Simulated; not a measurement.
# Na4Zr2Se6S, a composed functional: a self-consistent calculation at fixed positions

Program: an electronic-structure code (development build), plane waves with its own PAW datasets. The cell is a crystal's, with a point defect. It was generated, and needn't be a real material.

## Input

Lengths are in Å, energies in eV and positions fractional. Keys for the starting density, mixing and convergence are left out.

```yaml
crystal:
  lattice:
    - [6.75856, -0.001007, -0.087589]
    - [3.380154, -5.950783, 0.188036]
    - [2.370528, 0.264863, -7.075796]
  atoms:
    - { symbol: Na, position: [0.011727, 0.001735, 0.994327] }
    - { symbol: Na, position: [0.157546, 0.7007, 0.502158] }
    - { symbol: Na, position: [0.857084, 0.31407, 0.509092] }
    - { symbol: Zr, position: [0.662189, 0.653074, 0.013024] }
    - { symbol: Zr, position: [0.330744, 0.333124, 0.017098] }
    - { symbol: Na, position: [0.456999, 0.011559, 0.52058] }
    - { symbol: Se, position: [0.938298, 0.637714, 0.212117] }
    - { symbol: Se, position: [0.414696, 0.639368, 0.793014] }
    - { symbol: Se, position: [0.101009, 0.361397, 0.77623] }
    - { symbol: Se, position: [0.577475, 0.357341, 0.220262] }
    - { symbol: Se, position: [0.274717, 0.005678, 0.225492] }
    - { symbol: Se, position: [0.694503, 0.01347, 0.781928] }
    - { symbol: S, position: [0.871843, 0.964506, 0.35084] }
kpoints:
  mp_grid: { grid: [3, 3, 3], shift: [0.5, 0.0, 0.5] }
magnetization:
  spin_polarized: false
scf:
  occupations: { method: cold, width: 0.273 }
  lower_state_search: "off"
hamiltonian:
  pseudopotentials: { kind: paw }
  xc:
    exchange: { pbe: { weight: 1.0, kappa: 1.276, mu: 0.2348 } }
    correlation: pbe
basis:
  ecutwfc: 420
```

## Result

- Free energy: -48171.1528 eV per cell, -3705.4733 eV per atom (its zero depends on the PAW datasets)
- Energy extrapolated to zero smearing: -48171.1558 eV per cell
- Valence electrons: 162
- k-points at the start of the run: 14
- Spin: not polarised

Electrons near each atom are the smooth valence density's integral over a sphere (radii in Å: Na 1.40, Zr 1.40, Se 1.40, S 1.32). The spheres may overlap, only waves up to 11 Å⁻¹ are summed, and the values aren't ionic charges.

| Atom | Electrons |
|---|---|
| Na 1 | 8.44 |
| Na 2 | 8.39 |
| Na 3 | 8.28 |
| Zr 4 | 9.95 |
| Zr 5 | 10.13 |
| Na 6 | 8.38 |
| Se 7 | 15.27 |
| Se 8 | 15.15 |
| Se 9 | 15.15 |
| Se 10 | 15.19 |
| Se 11 | 15.19 |
| Se 12 | 15.14 |
| S 13 | 5.42 |

Long-wave Fourier components of the smooth valence density, as its integral over the cell times exp(-iG·r), in electrons:

| h k l | d, Å | Re | Im |
|---|---|---|---|
| 0 0 1 | 7.029 | 18.7 | -4.19 |
| 0 1 0 | 5.937 | -3.04 | -1.78 |
| 1 1 0 | 5.679 | -3.52 | 4.46 |
| 1 0 0 | 5.562 | -3.89 | -4.31 |
| 1 0 1 | 5.271 | -4.26 | -6.03 |
| 1 1 1 | 5.108 | -6.60 | -3.70 |
| 0 1 -1 | 4.717 | -10.2 | 2.25 |
| 0 1 1 | 4.374 | -7.01 | -1.25 |
| 1 1 -1 | 3.948 | 1.51 | 3.69 |
| 1 0 -1 | 3.803 | -6.91 | 4.41 |
| 1 0 2 | 3.533 | 5.53 | 0.88 |
| 0 0 2 | 3.514 | -25.5 | -0.43 |
| 1 1 2 | 3.407 | 2.93 | 0.45 |
| 1 2 0 | 3.402 | -3.27 | 3.92 |

This state isn't known to be the ground state.
